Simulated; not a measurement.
# Ni2VSn, r2SCAN: a self-consistent calculation at fixed positions

Program: an electronic-structure code (development build), plane waves with its own PAW datasets. The cell is a known structure type with other elements put in, then strained and with its atoms displaced. It was generated, and needn't be a real material.

## Input

Lengths are in Å, energies in eV and positions fractional. Keys for the starting density, mixing and convergence are left out.

```yaml
crystal:
  lattice:
    - [0.022378, 3.014348, 2.983836]
    - [3.088024, -0.071412, 3.077626]
    - [2.986641, 3.006755, 0.029971]
  atoms:
    - { symbol: Ni, position: [0.253624, 0.2366, 0.270859] }
    - { symbol: Ni, position: [0.770616, 0.721843, 0.796011] }
    - { symbol: V, position: [0.472614, 0.491886, 0.534667] }
    - { symbol: Sn, position: [0.990929, 0.020264, 0.979217] }
kpoints:
  mp_grid: { grid: [5, 5, 5], shift: [0.0, 0.0, 0.0] }
magnetization:
  spin_polarized: false
scf:
  occupations: { method: cold, width: 0.1502 }
  lower_state_search: "off"
hamiltonian:
  pseudopotentials: { kind: paw }
  xc: r2scan
basis:
  ecutwfc: 500
```

## Result

- Free energy: -20646.3273 eV per cell, -5161.5818 eV per atom (its zero depends on the PAW datasets)
- Energy extrapolated to zero smearing: -20646.3222 eV per cell
- Valence electrons: 63
- k-points at the start of the run: 63
- Spin: not polarised

Electrons near each atom are the smooth valence density's integral over a sphere (radii in Å: Ni 1.38, V 1.40, Sn 1.40). The spheres may overlap, only waves up to 11 Å⁻¹ are summed, and the values aren't ionic charges.

| Atom | Electrons |
|---|---|
| Ni 1 | 17.93 |
| Ni 2 | 17.93 |
| V 3 | 12.16 |
| Sn 4 | 12.60 |

Long-wave Fourier components of the smooth valence density, as the integral over the cell of the density times exp(-iG·r), in electrons:

| h k l | d, Å | Re | Im |
|---|---|---|---|
| 0 1 0 | 3.601 | -1.38 | -1.86 |
| 1 1 1 | 3.490 | -2.49 | 0.90 |
| 1 0 0 | 3.455 | 1.67 | -1.18 |
| 0 0 1 | 3.443 | 2.38 | 2.69 |
| 1 0 1 | 3.045 | -9.68 | 8.93 |
| 0 1 1 | 3.023 | -10.9 | 0.81 |
| 1 1 0 | 3.013 | -11.1 | -0.20 |
| 1 2 1 | 2.179 | 34.4 | -0.60 |
| 1 -1 0 | 2.173 | 33.7 | -2.78 |
| 0 1 -1 | 2.164 | 32.4 | 7.59 |
| 2 1 1 | 2.120 | 32.7 | -3.30 |
| 1 1 2 | 2.119 | 31.6 | -7.97 |
| 1 0 -1 | 2.092 | 32.5 | 4.75 |
| 1 -1 1 | 1.864 | 2.55 | 0.53 |

This state isn't known to be the ground state. Spin polarisation was switched off, and a magnetic state may lie much lower.
